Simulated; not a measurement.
# Pr2Fe2AlC, r2SCAN: a self-consistent calculation at fixed positions

Program: an electronic-structure code (development build), plane waves with its own PAW datasets. The cell is a known structure type with other elements put in, then strained and with its atoms displaced. It was generated, and needn't be a real material.

## Input

Lengths are in Å, energies in eV and positions fractional. Keys for the starting density, mixing and convergence are left out.

```yaml
crystal:
  lattice:
    - [-1.846248, 3.205883, 4.538752]
    - [3.982431, 0.074367, 0.083941]
    - [1.956388, 3.169435, -4.462129]
  atoms:
    - { symbol: Pr, position: [0.1863, 0.676817, 0.811635] }
    - { symbol: Pr, position: [0.817148, 0.301148, 0.191411] }
    - { symbol: Fe, position: [0.290689, 0.004527, 0.292109] }
    - { symbol: Fe, position: [0.715391, 0.0103, 0.710931] }
    - { symbol: Al, position: [0.495787, 0.511782, 0.4968] }
    - { symbol: C, position: [0.996518, 0.000787, 0.995526] }
kpoints:
  mp_grid: { grid: [4, 5, 4], shift: [0.0, 0.0, 0.0] }
magnetization:
  spin_polarized: false
scf:
  occupations: { method: fermi_dirac }
  lower_state_search: standard
hamiltonian:
  pseudopotentials: { kind: paw }
  xc: r2scan
basis:
  ecutwfc: 500
```

## Result

- Free energy: -23658.7191 eV per cell, -3943.1198 eV per atom (its zero depends on the PAW datasets)
- Energy extrapolated to zero smearing: -23658.3709 eV per cell
- Valence electrons: 65
- k-points at the start of the run: 42
- Spin: not polarised

Electrons near each atom are the smooth valence density's integral over a sphere (radii in Å: Pr 1.40, Fe 1.40, Al 1.40, C 1.06). The spheres may overlap, only waves up to 11 Å⁻¹ are summed, and the values aren't ionic charges.

| Atom | Electrons |
|---|---|
| Pr 1 | 10.38 |
| Pr 2 | 10.39 |
| Fe 3 | 16.07 |
| Fe 4 | 16.16 |
| Al 5 | 2.38 |
| C 6 | 3.93 |

Long-wave Fourier components of the smooth valence density, as its integral over the cell times exp(-iG·r), in electrons:

| h k l | d, Å | Re | Im |
|---|---|---|---|
| 1 0 0 | 5.272 | 2.50 | 0.07 |
| 0 0 1 | 5.159 | 1.35 | 0.06 |
| 1 0 -1 | 4.539 | 20.2 | -0.26 |
| 0 1 0 | 3.699 | 21.9 | -1.51 |
| 1 -1 -1 | 3.591 | 21.6 | 1.23 |
| 0 1 1 | 3.429 | -15.5 | -0.46 |
| 1 -1 0 | 3.322 | -15.5 | 1.01 |
| 1 0 1 | 3.185 | -5.68 | 0.53 |
| 1 1 0 | 2.800 | 4.82 | 0.72 |
| 2 0 -1 | 2.758 | -12.0 | 0.27 |
| 1 0 -2 | 2.709 | -12.7 | -0.14 |
| 0 1 -1 | 2.709 | 3.43 | 0.64 |
| 1 -1 -2 | 2.676 | 3.62 | -0.68 |
| 2 -1 -1 | 2.654 | 3.68 | -0.52 |

This state isn't known to be the ground state.
